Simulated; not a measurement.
# As2HgO8, PBE: a self-consistent calculation at fixed positions

Program: an electronic-structure code (development build), plane waves with its own PAW datasets. The cell is a crystal's, with a point defect. It was generated, and needn't be a real material.

## Input

Lengths are in Å, energies in eV and positions fractional. Keys for the starting density, mixing and convergence are left out.

```yaml
crystal:
  lattice:
    - [4.664951, -0.073543, -0.194236]
    - [-0.106234, 6.99453, -0.025041]
    - [-0.534372, -0.014113, 5.228215]
  atoms:
    - { symbol: As, position: [0.714139, 0.258487, 0.116894] }
    - { symbol: As, position: [0.301197, 0.758678, 0.892583] }
    - { symbol: Hg, position: [0.212118, 0.251271, 0.68291] }
    - { symbol: O, position: [0.83479, 0.259237, 0.821676] }
    - { symbol: O, position: [0.154224, 0.744738, 0.171069] }
    - { symbol: O, position: [0.362329, 0.246747, 0.04985] }
    - { symbol: O, position: [0.616559, 0.744321, 0.937051] }
    - { symbol: O, position: [0.792861, 0.058797, 0.292237] }
    - { symbol: O, position: [0.196743, 0.551358, 0.725207] }
    - { symbol: O, position: [0.191822, 0.947086, 0.717696] }
    - { symbol: O, position: [0.810517, 0.434409, 0.290668] }
kpoints:
  mp_grid: { grid: [4, 3, 4], shift: [0.5, 0.0, 0.0] }
magnetization:
  spin_polarized: false
scf:
  occupations: { method: fermi_dirac }
  lower_state_search: "off"
hamiltonian:
  pseudopotentials: { kind: paw }
  xc: pbe
basis:
  ecutwfc: 420
```

## Result

- Free energy: -28043.7037 eV per cell, -2549.4276 eV per atom (its zero depends on the PAW datasets)
- Energy extrapolated to zero smearing: -28043.4528 eV per cell
- Valence electrons: 98
- k-points at the start of the run: 24
- Spin: not polarised

Electrons near each atom are the smooth valence density's integral over a sphere (radii in Å: As 1.40, Hg 1.40, O 0.95). The spheres may overlap, only waves up to 11 Å⁻¹ are summed, and the values aren't ionic charges.

| Atom | Electrons |
|---|---|
| As 1 | 17.55 |
| As 2 | 17.80 |
| Hg 3 | 18.78 |
| O 4 | 5.73 |
| O 5 | 5.49 |
| O 6 | 5.84 |
| O 7 | 5.95 |
| O 8 | 5.55 |
| O 9 | 5.64 |
| O 10 | 5.71 |
| O 11 | 5.79 |

Long-wave Fourier components of the smooth valence density, as its integral over the cell times exp(-iG·r), in electrons:

| h k l | d, Å | Re | Im |
|---|---|---|---|
| 0 1 0 | 6.992 | -0.67 | -18.5 |
| 0 0 1 | 5.201 | 22.6 | 15.2 |
| 1 0 0 | 4.619 | 2.63 | -15.1 |
| 0 1 -1 | 4.192 | 2.04 | 6.65 |
| 0 1 1 | 4.155 | -3.03 | 7.44 |
| 1 -1 0 | 3.912 | -15.8 | 3.73 |
| 1 1 0 | 3.799 | 14.5 | -5.86 |
| 1 0 -1 | 3.729 | -46.1 | 1.94 |
| 0 2 0 | 3.496 | -39.6 | 2.62 |
| 1 -1 -1 | 3.317 | -5.63 | -14.5 |
| 1 1 -1 | 3.265 | 4.83 | 11.7 |
| 1 0 1 | 3.232 | 21.5 | 5.69 |
| 1 -1 1 | 2.965 | -25.3 | 10.8 |
| 0 2 -1 | 2.914 | -24.0 | 11.1 |

This state isn't known to be the ground state.
